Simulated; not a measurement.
# Bi2I6, HSE06: a self-consistent calculation at fixed positions

Program: an electronic-structure code (development build), plane waves with its own PAW datasets. The cell matches entry 8104287 of the Crystallography Open Database, at 1.036 times its volume per atom.

## Input

Lengths are in Å, energies in eV and positions fractional. Keys for the starting density, mixing and convergence are left out.

```yaml
crystal:
  lattice:
    - [3.802555, 6.586211, 0.0]
    - [-3.802555, 6.586211, 0.0]
    - [0.0, -4.390807, 6.987877]
  atoms:
    - { symbol: Bi, position: [0.1667, 0.1667, 0.5001] }
    - { symbol: Bi, position: [0.8333, 0.8333, 0.4999] }
    - { symbol: I, position: [0.422, 0.0785, 0.2415] }
    - { symbol: I, position: [0.741, 0.422, 0.2415] }
    - { symbol: I, position: [0.0785, 0.741, 0.2415] }
    - { symbol: I, position: [0.578, 0.9215, 0.7585] }
    - { symbol: I, position: [0.259, 0.578, 0.7585] }
    - { symbol: I, position: [0.9215, 0.259, 0.7585] }
kpoints:
  mp_grid: { grid: [2, 2, 2], shift: [0, 0, 0] }
magnetization:
  spin_polarized: false
scf:
  occupations: { method: fermi_dirac, width: 0.01 }
hamiltonian:
  pseudopotentials: { kind: paw }
  xc: hse06
basis:
  ecutwfc: 420
```

## Result

The hybrid ran on the mesh above. Its free energy and density were then corrected to a 3×3×3 mesh, by adding the change that a PBE run showed between the two meshes.

- Free energy: -69909.7059 eV per cell, -8738.7132 eV per atom (its zero depends on the PAW datasets)
- Valence electrons: 132
- k-points at the start of the run: 4
- Spin: not polarised

Electrons near each atom are the smooth valence density's integral over a sphere (radii in Å: Bi 1.40, I 1.40). The spheres may overlap, only waves up to 11 Å⁻¹ are summed, and the values aren't ionic charges.

| Atom | Electrons |
|---|---|
| Bi 1 | 12.52 |
| Bi 2 | 12.52 |
| I 3 | 15.06 |
| I 4 | 15.06 |
| I 5 | 15.06 |
| I 6 | 15.06 |
| I 7 | 15.06 |
| I 8 | 15.06 |

Long-wave Fourier components of the smooth valence density, as its integral over the cell times exp(-iG·r), in electrons:

| h k l | d, Å | Re | Im |
|---|---|---|---|
| 0 0 1 | 6.988 | -20.9 | 0.00 |
| 1 0 0 | 6.283 | 10.6 | 0.00 |
| 0 1 0 | 6.283 | 10.6 | 0.00 |
| 1 1 -1 | 6.283 | 10.6 | 0.00 |
| 0 1 -1 | 5.577 | -13.5 | 0.00 |
| 1 0 -1 | 5.577 | -13.5 | 0.00 |
| 1 1 0 | 5.577 | -13.5 | 0.00 |
| 0 1 1 | 4.101 | -8.67 | 0.00 |
| 1 0 1 | 4.101 | -8.67 | 0.00 |
| 1 1 -2 | 4.101 | -8.67 | 0.00 |
| 1 -1 0 | 3.803 | -16.8 | 0.00 |
| 2 1 -1 | 3.803 | -16.8 | 0.00 |
| 1 2 -1 | 3.803 | -16.8 | 0.00 |
| 0 1 -2 | 3.537 | 10.2 | 0.00 |

This state isn't known to be the ground state.
